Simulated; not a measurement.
# K2Pt2As2, r2SCAN: a self-consistent calculation at fixed positions

Program: an electronic-structure code (development build), plane waves with its own PAW datasets. The cell is a known structure type with other elements put in, then strained and with its atoms displaced. It was generated, and needn't be a real material.

## Input

Lengths are in Å, energies in eV and positions fractional. Keys for the starting density, mixing and convergence are left out.

```yaml
crystal:
  lattice:
    - [4.315026, 0.020123, 0.106431]
    - [-2.140086, 3.765706, -0.012252]
    - [0.257498, 0.114437, 10.405855]
  atoms:
    - { symbol: K, position: [0.002951, 0.981193, 0.002897] }
    - { symbol: K, position: [0.965483, 0.978119, 0.50241] }
    - { symbol: Pt, position: [0.372239, 0.68767, 0.748557] }
    - { symbol: Pt, position: [0.669791, 0.333901, 0.252799] }
    - { symbol: As, position: [0.339454, 0.664878, 0.247055] }
    - { symbol: As, position: [0.661704, 0.291444, 0.740467] }
kpoints:
  mp_grid: { grid: [5, 5, 2], shift: [0.0, 0.5, 0.5] }
magnetization:
  spin_polarized: false
scf:
  occupations: { method: fermi_dirac, width: 0.0526 }
  lower_state_search: "off"
hamiltonian:
  pseudopotentials: { kind: paw }
  xc: r2scan
basis:
  ecutwfc: 500
```

## Result

- Free energy: -37890.2214 eV per cell, -6315.0369 eV per atom (its zero depends on the PAW datasets)
- Energy extrapolated to zero smearing: -37890.2022 eV per cell
- Valence electrons: 84
- k-points at the start of the run: 25
- Spin: not polarised

Electrons near each atom are the smooth valence density's integral over a sphere (radii in Å: K 1.40, Pt 1.40, As 1.40). The spheres may overlap, only waves up to 11 Å⁻¹ are summed, and the values aren't ionic charges.

| Atom | Electrons |
|---|---|
| K 1 | 7.83 |
| K 2 | 7.84 |
| Pt 3 | 17.00 |
| Pt 4 | 16.95 |
| As 5 | 14.10 |
| As 6 | 14.18 |

Long-wave Fourier components of the smooth valence density, as its integral over the cell times exp(-iG·r), in electrons:

| h k l | d, Å | Re | Im |
|---|---|---|---|
| 0 0 1 | 10.395 | -1.06 | -0.05 |
| 0 0 2 | 5.197 | -41.8 | -2.23 |
| 0 1 0 | 3.775 | -8.27 | 1.15 |
| 1 0 0 | 3.757 | -15.5 | 3.28 |
| 1 -1 0 | 3.730 | -12.9 | 2.23 |
| 1 0 1 | 3.596 | 1.72 | -4.85 |
| 0 1 1 | 3.573 | -1.93 | 5.13 |
| 1 -1 1 | 3.547 | -3.79 | -1.63 |
| 0 1 -1 | 3.524 | 2.34 | -3.50 |
| 1 -1 -1 | 3.476 | 4.62 | 0.65 |
| 1 0 -1 | 3.475 | -0.47 | 0.39 |
| 0 0 3 | 3.465 | 2.30 | 0.11 |
| 1 0 2 | 3.126 | 34.7 | -0.28 |
| 0 1 2 | 3.086 | 27.6 | 1.68 |

This state isn't known to be the ground state.
